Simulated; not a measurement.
# RuF6, r2SCAN: a self-consistent calculation at fixed positions

Program: an electronic-structure code (development build), plane waves with its own PAW datasets. The system is an isolated atom, molecule or cluster in a periodic box.

## Input

Lengths are in Å, energies in eV and positions fractional. Keys for the starting density, mixing and convergence are left out.

```yaml
crystal:
  lattice:
    - [14.60163, 0.0, 0.0]
    - [0.0, 15.318339, 0.0]
    - [0.0, 0.0, 14.371987]
  atoms:
    - { symbol: Ru, position: [0.496621062, 0.498292838, 0.501101505], spin: 2 }
    - { symbol: F, position: [0.422996562, 0.526816273, 0.390005773] }
    - { symbol: F, position: [0.528911322, 0.63408841, 0.525477264] }
    - { symbol: F, position: [0.583130459, 0.468444122, 0.609994227] }
    - { symbol: F, position: [0.492628857, 0.36591159, 0.481256871] }
    - { symbol: F, position: [0.61612794, 0.497750789, 0.410658666] }
    - { symbol: F, position: [0.38387206, 0.503734519, 0.580632424] }
kpoints:
  mp_grid: { grid: [1, 1, 1], shift: [0.0, 0.0, 0.0] }
magnetization:
  spin_polarized: true
scf:
  occupations: { method: fermi_dirac }
hamiltonian:
  pseudopotentials: { kind: paw }
  xc: r2scan
basis:
  ecutwfc: 500
```

## Result

- Free energy: -10739.9347 eV per cell, -1534.2764 eV per atom (its zero depends on the PAW datasets)
- Energy extrapolated to zero smearing: -10739.8413 eV per cell
- Valence electrons: 58
- k-points at the start of the run: 1
- Spin: collinear
- Total spin moment of the cell: about 2.0 μB

Electrons near each atom are the smooth valence density's integral over a sphere (radii in Å: Ru 1.40, F 0.96). The spheres may overlap, only waves up to 11 Å⁻¹ are summed, and the values aren't ionic charges. The spin moments are the program's own, from other spheres that don't overlap.

| Atom | Electrons | Spin moment, μB |
|---|---|---|
| Ru 1 | 14.57 | 1.45 |
| F 2 | 6.57 | 0.15 |
| F 3 | 6.50 | -0.11 |
| F 4 | 6.54 | 0.13 |
| F 5 | 6.54 | 0.10 |
| F 6 | 6.48 | -0.26 |
| F 7 | 6.55 | 0.12 |

Long-wave Fourier components of the smooth valence density, as its integral over the cell times exp(-iG·r), in electrons:

| h k l | d, Å | Re | Im |
|---|---|---|---|
| 0 1 0 | 15.318 | -52.2 | -0.30 |
| 1 0 0 | 14.602 | -51.6 | 0.90 |
| 0 0 1 | 14.372 | -51.7 | 0.08 |
| 1 1 0 | 10.569 | 46.3 | -0.21 |
| 1 -1 0 | 10.569 | 45.8 | -0.89 |
| 0 1 1 | 10.481 | 46.2 | 0.32 |
| 0 1 -1 | 10.481 | 46.1 | 0.23 |
| 1 0 1 | 10.243 | 46.6 | -0.75 |
| 1 0 -1 | 10.243 | 46.2 | -0.62 |
| 1 1 1 | 8.515 | -41.2 | -0.04 |
| 1 1 -1 | 8.515 | -40.7 | 0.09 |
| 1 -1 1 | 8.515 | -41.6 | 0.65 |
| 1 -1 -1 | 8.515 | -40.7 | 0.73 |
| 0 2 0 | 7.659 | 38.6 | 0.55 |

This state isn't known to be the ground state.
